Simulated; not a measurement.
# Fe2Cr4O8, r2SCAN: a self-consistent calculation at fixed positions

Program: an electronic-structure code (development build), plane waves with its own PAW datasets. The cell matches entry 9007325 of the Crystallography Open Database, at 1.037 times its volume per atom.

## Input

Lengths are in Å, energies in eV and positions fractional. Keys for the starting density, mixing and convergence are left out.

```yaml
crystal:
  lattice:
    - [0.0, 4.23870257, 4.23870257]
    - [4.23870257, 0.0, 4.23870257]
    - [4.23870257, 4.23870257, 0.0]
  atoms:
    - { symbol: Fe, position: [0.125, 0.125, 0.125] }
    - { symbol: Fe, position: [0.875, 0.875, 0.875] }
    - { symbol: Cr, position: [0.5, 0.5, 0.5] }
    - { symbol: Cr, position: [0.0, 0.5, 0.5] }
    - { symbol: Cr, position: [0.5, 0.5, 0.0] }
    - { symbol: Cr, position: [0.5, 0.0, 0.5] }
    - { symbol: O, position: [0.26265, 0.26265, 0.26265] }
    - { symbol: O, position: [0.28795, 0.73735, 0.73735] }
    - { symbol: O, position: [0.26265, 0.26265, 0.71205] }
    - { symbol: O, position: [0.73735, 0.28795, 0.73735] }
    - { symbol: O, position: [0.71205, 0.26265, 0.26265] }
    - { symbol: O, position: [0.73735, 0.73735, 0.73735] }
    - { symbol: O, position: [0.26265, 0.71205, 0.26265] }
    - { symbol: O, position: [0.73735, 0.73735, 0.28795] }
kpoints:
  mp_grid: { grid: [4, 4, 4], shift: [0.0, 0.0, 0.0] }
magnetization:
  spin_polarized: false
scf:
  occupations: { method: cold, width: 0.0232 }
  lower_state_search: "off"
hamiltonian:
  pseudopotentials: { kind: paw }
  xc: r2scan
basis:
  ecutwfc: 500
```

## Result

- Free energy: -27046.5101 eV per cell, -1931.8936 eV per atom (its zero depends on the PAW datasets)
- Energy extrapolated to zero smearing: -27046.5092 eV per cell
- Valence electrons: 136
- k-points at the start of the run: 8
- Spin: not polarised

Electrons near each atom are the smooth valence density's integral over a sphere (radii in Å: Fe 1.40, Cr 1.40, O 0.95). The spheres may overlap, only waves up to 11 Å⁻¹ are summed, and the values aren't ionic charges.

| Atom | Electrons |
|---|---|
| Fe 1 | 15.60 |
| Fe 2 | 15.60 |
| Cr 3 | 13.91 |
| Cr 4 | 13.91 |
| Cr 5 | 13.91 |
| Cr 6 | 13.91 |
| O 7 | 5.72 |
| O 8 | 5.72 |
| O 9 | 5.72 |
| O 10 | 5.72 |
| O 11 | 5.72 |
| O 12 | 5.72 |
| O 13 | 5.72 |
| O 14 | 5.72 |

Long-wave Fourier components of the smooth valence density, as its integral over the cell times exp(-iG·r), in electrons:

| h k l | d, Å | Re | Im |
|---|---|---|---|
| 0 0 1 | 4.894 | -8.99 | 0.00 |
| 0 1 0 | 4.894 | -8.99 | 0.00 |
| 1 0 0 | 4.894 | -8.99 | 0.00 |
| 1 1 1 | 4.894 | 8.99 | 0.00 |
| 0 1 -1 | 2.997 | 23.6 | 0.00 |
| 1 0 -1 | 2.997 | 23.6 | 0.00 |
| 1 1 2 | 2.997 | -23.6 | 0.00 |
| 1 2 1 | 2.997 | -23.6 | 0.00 |
| 1 -1 0 | 2.997 | 23.6 | 0.00 |
| 2 1 1 | 2.997 | -23.6 | 0.00 |
| 0 1 2 | 2.556 | -29.9 | 0.00 |
| 0 2 1 | 2.556 | -29.9 | 0.00 |
| 1 0 2 | 2.556 | -29.9 | 0.00 |
| 1 1 -1 | 2.556 | 29.9 | 0.00 |

This state isn't known to be the ground state.
